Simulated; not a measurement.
# Cd2Cr4O8, PBE +U: a self-consistent calculation at fixed positions

Program: an electronic-structure code (development build), plane waves with its own PAW datasets. The cell matches entry 9012052 of the Crystallography Open Database, at 1.029 times its volume per atom.

## Input

Lengths are in Å, energies in eV and positions fractional. Keys for the starting density, mixing and convergence are left out.

```yaml
crystal:
  lattice:
    - [0.0, 4.33905228, 4.33905228]
    - [4.33905228, 0.0, 4.33905228]
    - [4.33905228, 4.33905228, 0.0]
  atoms:
    - { symbol: Cd, position: [0.0, 0.0, 0.0] }
    - { symbol: Cd, position: [0.25, 0.25, 0.25] }
    - { symbol: Cr, position: [0.625, 0.625, 0.625] }
    - { symbol: Cr, position: [0.125, 0.625, 0.625] }
    - { symbol: Cr, position: [0.625, 0.625, 0.125] }
    - { symbol: Cr, position: [0.625, 0.125, 0.625] }
    - { symbol: O, position: [0.3896, 0.3896, 0.3896] }
    - { symbol: O, position: [0.4188, 0.8604, 0.8604] }
    - { symbol: O, position: [0.3896, 0.3896, 0.8312] }
    - { symbol: O, position: [0.8604, 0.4188, 0.8604] }
    - { symbol: O, position: [0.8312, 0.3896, 0.3896] }
    - { symbol: O, position: [0.8604, 0.8604, 0.8604] }
    - { symbol: O, position: [0.3896, 0.8312, 0.3896] }
    - { symbol: O, position: [0.8604, 0.8604, 0.4188] }
kpoints:
  mp_grid: { grid: [4, 4, 4], shift: [0.0, 0.0, 0.0] }
magnetization:
  spin_polarized: true
scf:
  occupations: { method: fermi_dirac, width: 0.0809 }
hamiltonian:
  pseudopotentials: { kind: paw }
  xc: pbe
  hubbard:
    projectors: all-electron-ortho-atomic
    sites: [{ species: Cr, l: d, u_eff: 3.9 }]
basis:
  ecutwfc: 420
```

## Result

- Free energy: -34555.0441 eV per cell, -2468.2174 eV per atom (its zero depends on the PAW datasets)
- Energy extrapolated to zero smearing: -34555.0441 eV per cell
- Valence electrons: 144
- k-points at the start of the run: 36 (the crystal's symmetry wasn't imposed)
- Spin: collinear
- Total spin moment of the cell: about 12.0 μB

Electrons near each atom are the smooth valence density's integral over a sphere (radii in Å: Cd 1.40, Cr 1.40, O 0.95). The spheres may overlap, only waves up to 11 Å⁻¹ are summed, and the values aren't ionic charges. The spin moments are the program's own, from other spheres that don't overlap.

| Atom | Electrons | Spin moment, μB |
|---|---|---|
| Cd 1 | 19.03 | 0.00 |
| Cd 2 | 19.03 | 0.00 |
| Cr 3 | 13.66 | 2.58 |
| Cr 4 | 13.66 | 2.58 |
| Cr 5 | 13.66 | 2.58 |
| Cr 6 | 13.66 | 2.58 |
| O 7 | 5.73 | -0.06 |
| O 8 | 5.73 | -0.06 |
| O 9 | 5.73 | -0.06 |
| O 10 | 5.73 | -0.06 |
| O 11 | 5.73 | -0.06 |
| O 12 | 5.73 | -0.06 |
| O 13 | 5.73 | -0.06 |
| O 14 | 5.73 | -0.06 |

Long-wave Fourier components of the smooth valence density, as its integral over the cell times exp(-iG·r), in electrons:

| h k l | d, Å | Re | Im |
|---|---|---|---|
| 0 0 1 | 5.010 | -3.82 | 3.82 |
| 0 1 0 | 5.010 | -3.82 | 3.82 |
| 1 0 0 | 5.010 | -3.82 | 3.82 |
| 1 1 1 | 5.010 | -3.82 | -3.82 |
| 0 1 -1 | 3.068 | 28.5 | 0.00 |
| 1 0 -1 | 3.068 | 28.5 | 0.00 |
| 1 1 2 | 3.068 | 28.5 | 0.00 |
| 1 2 1 | 3.068 | 28.5 | 0.00 |
| 1 -1 0 | 3.068 | 28.5 | 0.00 |
| 2 1 1 | 3.068 | 28.5 | 0.00 |
| 0 1 2 | 2.616 | 23.0 | 23.0 |
| 0 2 1 | 2.616 | 23.0 | 23.0 |
| 1 0 2 | 2.616 | 23.0 | 23.0 |
| 1 2 2 | 2.616 | 23.0 | -23.0 |

This state isn't known to be the ground state.
